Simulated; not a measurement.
# Pb2Pd2O4, r2SCAN with spin-orbit coupling: a self-consistent calculation at fixed positions

Program: an electronic-structure code (development build), plane waves with its own PAW datasets. The cell is strained, with displaced atoms. It was generated, and needn't be a real material. It carries a charge of +1 e.

## Input

Lengths are in Å, energies in eV and positions fractional. Keys for the starting density, mixing and convergence are left out.

```yaml
crystal:
  lattice:
    - [0.012451, -0.026638, 4.654697]
    - [4.756054, -2.676491, 2.3556]
    - [4.808341, 2.788594, -2.330325]
  atoms:
    - { symbol: Pb, position: [0.000562, 0.77561, 0.249806] }
    - { symbol: Pb, position: [0.971084, 0.242194, 0.739825] }
    - { symbol: Pd, position: [0.500351, 0.012339, 0.461373], spin: 1, spin_axis: [0.79778, 0.46267, -0.38664] }
    - { symbol: Pd, position: [0.502995, 0.515272, 0.999804], spin: 1, spin_axis: [0.79778, 0.46267, -0.38664] }
    - { symbol: O, position: [0.977268, 0.366798, 0.344859] }
    - { symbol: O, position: [0.515097, 0.113372, 0.156683] }
    - { symbol: O, position: [0.005979, 0.608318, 0.676365] }
    - { symbol: O, position: [0.499572, 0.87555, 0.859016] }
kpoints:
  mp_grid: { grid: [5, 4, 4], shift: [0.0, 0.0, 0.0] }
magnetization:
  noncollinear: true
  spin_orbit: true
scf:
  occupations: { method: gaussian, width: 0.1727 }
hamiltonian:
  pseudopotentials: { kind: paw_fr }
  xc: r2scan
total_charge: 1
basis:
  ecutwfc: 500
```

## Result

- Free energy: -40012.1585 eV per cell, -5001.5198 eV per atom (its zero depends on the PAW datasets)
- Energy extrapolated to zero smearing: -40012.1321 eV per cell
- Valence electrons: 87
- k-points at the start of the run: 80
- Spin: spinor wavefunctions, with every site's spin moment under 0.01 μB

Electrons near each atom are the smooth valence density's integral over a sphere (radii in Å: Pb 1.40, Pd 1.40, O 0.95). The spheres may overlap, only waves up to 11 Å⁻¹ are summed, and the values aren't ionic charges.

| Atom | Electrons |
|---|---|
| Pb 1 | 12.00 |
| Pb 2 | 11.98 |
| Pd 3 | 17.48 |
| Pd 4 | 17.25 |
| O 5 | 5.62 |
| O 6 | 5.77 |
| O 7 | 5.61 |
| O 8 | 5.61 |

Long-wave Fourier components of the smooth valence density, as the integral over the cell of the density times exp(-iG·r), in electrons:

| h k l | d, Å | Re | Im |
|---|---|---|---|
| 0 1 1 | 4.781 | -12.3 | -1.49 |
| 0 0 1 | 4.775 | 0.73 | -3.47 |
| 0 1 0 | 4.679 | 2.23 | -0.14 |
| 1 1 0 | 4.194 | -10.1 | -1.20 |
| 1 0 -1 | 4.176 | -11.5 | -3.77 |
| 1 1 -1 | 3.556 | 7.73 | -4.12 |
| 1 0 0 | 3.516 | -8.66 | 2.73 |
| 1 0 -2 | 2.869 | -36.5 | 4.55 |
| 1 1 1 | 2.859 | 34.4 | 1.14 |
| 1 2 0 | 2.838 | -35.6 | 4.18 |
| 1 -1 -1 | 2.807 | 34.8 | 0.45 |
| 0 1 2 | 2.779 | -2.41 | 5.31 |
| 0 2 1 | 2.722 | 3.68 | -2.69 |
| 0 1 -1 | 2.719 | -18.1 | 7.42 |

This state isn't known to be the ground state.
